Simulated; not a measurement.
# Zr2N2Br2Cl, r2SCAN: a self-consistent calculation at fixed positions

Program: an electronic-structure code (development build), plane waves with its own PAW datasets. The cell is a crystal's, with a point defect. It was generated, and needn't be a real material.

## Input

Lengths are in Å, energies in eV and positions fractional. Keys for the starting density, mixing and convergence are left out.

```yaml
crystal:
  lattice:
    - [4.499172, 0.090248, -0.030323]
    - [0.078517, 3.877369, -0.047548]
    - [-0.064102, -0.115531, 9.353991]
  atoms:
    - { symbol: Zr, position: [0.00363, 0.493611, 0.068939] }
    - { symbol: Zr, position: [0.551642, 0.046761, 0.90263] }
    - { symbol: "N", position: [0.026072, 0.003478, 0.957105] }
    - { symbol: "N", position: [0.514431, 0.504623, 0.032677] }
    - { symbol: Br, position: [0.986504, 0.005599, 0.338449] }
    - { symbol: Br, position: [0.493819, 0.515521, 0.664553] }
    - { symbol: Cl, position: [0.520063, 0.277478, 0.416522] }
kpoints:
  mp_grid: { grid: [4, 5, 2], shift: [0.0, 0.0, 0.5] }
magnetization:
  spin_polarized: false
scf:
  occupations: { method: fermi_dirac, width: 0.0861 }
  lower_state_search: "off"
hamiltonian:
  pseudopotentials: { kind: paw }
  xc: r2scan
total_charge: -1
basis:
  ecutwfc: 500
```

## Result

- Free energy: -15828.8151 eV per cell, -2261.2593 eV per atom (its zero depends on the PAW datasets)
- Energy extrapolated to zero smearing: -15828.7707 eV per cell
- Valence electrons: 56
- k-points at the start of the run: 20
- Spin: not polarised

Electrons near each atom are the smooth valence density's integral over a sphere (radii in Å: Zr 1.40, N 1.02, Br 1.40, Cl 1.28). The spheres may overlap, only waves up to 11 Å⁻¹ are summed, and the values aren't ionic charges.

| Atom | Electrons |
|---|---|
| Zr 1 | 10.04 |
| Zr 2 | 10.02 |
| N 3 | 4.93 |
| N 4 | 4.89 |
| Br 5 | 6.14 |
| Br 6 | 6.18 |
| Cl 7 | 6.35 |

Long-wave Fourier components of the smooth valence density, as its integral over the cell times exp(-iG·r), in electrons:

| h k l | d, Å | Re | Im |
|---|---|---|---|
| 0 0 1 | 9.351 | 15.9 | -1.30 |
| 0 0 2 | 4.676 | 14.4 | 6.85 |
| 1 0 0 | 4.496 | -4.90 | 3.00 |
| 1 0 -1 | 4.073 | 5.51 | 11.4 |
| 1 0 1 | 4.032 | 4.54 | -9.33 |
| 0 1 0 | 3.874 | -1.19 | -6.70 |
| 0 1 -1 | 3.610 | 1.15 | -0.76 |
| 0 1 1 | 3.549 | -1.78 | 4.11 |
| 1 0 -2 | 3.262 | 2.41 | 5.46 |
| 1 0 2 | 3.220 | -2.24 | -4.11 |
| 0 0 3 | 3.117 | 11.8 | -3.31 |
| 0 1 -2 | 3.019 | -7.13 | -20.2 |
| 1 1 0 | 2.995 | 3.18 | 5.51 |
| 0 1 2 | 2.948 | 2.50 | 14.3 |

This state isn't known to be the ground state.
